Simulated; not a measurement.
# SrFeO2, PBE +U with spin-orbit coupling: a self-consistent calculation at fixed positions

Program: an electronic-structure code (development build), plane waves with its own PAW datasets. The cell is a crystal's, with a point defect. It was generated, and needn't be a real material.

## Input

Lengths are in Å, energies in eV and positions fractional. Keys for the starting density, mixing and convergence are left out.

```yaml
crystal:
  lattice:
    - [4.10078, 0.002233, 0.02993]
    - [0.002233, 4.147112, -0.008772]
    - [0.025803, -0.007562, 3.517791]
  atoms:
    - { symbol: Sr, position: [0.503437, 0.490631, 0.499627] }
    - { symbol: Fe, position: [0.992819, 0.995487, 0.989531], spin: 4, spin_axis: [0.10037, 0.64926, -0.75392] }
    - { symbol: O, position: [0.490735, 0.998425, 0.003349] }
    - { symbol: O, position: [0.999322, 0.50433, 0.988699] }
kpoints:
  mp_grid: { grid: [5, 4, 5], shift: [0.5, 0.5, 0.5] }
magnetization:
  noncollinear: true
  spin_orbit: true
scf:
  occupations: { method: gaussian, width: 0.0493 }
hamiltonian:
  pseudopotentials: { kind: paw_fr }
  xc: pbe
  hubbard:
    projectors: all-electron-ortho-atomic
    sites: [{ species: Fe, l: d, u_eff: 1.7 }]
basis:
  ecutwfc: 420
```

## Result

- Free energy: -9162.1592 eV per cell, -2290.5398 eV per atom (its zero depends on the PAW datasets)
- Energy extrapolated to zero smearing: -9162.1583 eV per cell
- Valence electrons: 38
- k-points at the start of the run: 100
- Spin: spinor wavefunctions
- Total spin moment of the cell: about (0.5, 3.9, 0.0) μB

Electrons near each atom are the smooth valence density's integral over a sphere (radii in Å: Sr 1.40, Fe 1.40, O 0.95). The spheres may overlap, only waves up to 11 Å⁻¹ are summed, and the values aren't ionic charges. The spin moments are the program's own, under a smooth weight round each atom that overlaps its neighbours', so an atom can show some of a neighbour's spin and they needn't add up to the total.

| Atom | Electrons | Spin moment (x, y, z), μB |
|---|---|---|
| Sr 1 | 8.06 | 0.00, 0.00, 0.00 |
| Fe 2 | 15.42 | 0.43, 3.37, -0.04 |
| O 3 | 5.64 | 0.05, 0.37, 0.00 |
| O 4 | 5.63 | 0.04, 0.35, 0.00 |

Eigenvalues of the Hubbard occupation matrices (spin and orbital together):

- Fe 2 3d: 0.07 0.07 0.11 0.21 0.87 0.95 0.98 1.00 1.00 1.00

Long-wave Fourier components of the smooth valence density, as its integral over the cell times exp(-iG·r), in electrons:

| h k l | d, Å | Re | Im |
|---|---|---|---|
| 0 1 0 | 4.147 | 6.66 | 0.20 |
| 1 0 0 | 4.100 | 6.66 | 0.44 |
| 0 0 1 | 3.518 | 16.5 | 1.03 |
| 1 1 0 | 2.917 | 6.71 | 0.79 |
| 1 -1 0 | 2.914 | 6.72 | -0.54 |
| 1 0 1 | 2.689 | 14.5 | 1.25 |
| 0 1 -1 | 2.688 | 14.6 | 0.37 |
| 0 1 1 | 2.677 | 14.5 | 1.00 |
| 1 0 -1 | 2.651 | 14.4 | -0.91 |
| 1 -1 1 | 2.259 | -0.73 | 0.55 |
| 1 1 1 | 2.254 | -0.79 | 0.84 |
| 1 1 -1 | 2.237 | -0.64 | -0.01 |
| 1 -1 -1 | 2.229 | -0.63 | -0.31 |
| 0 2 0 | 2.074 | 17.6 | 0.68 |

This state isn't known to be the ground state.
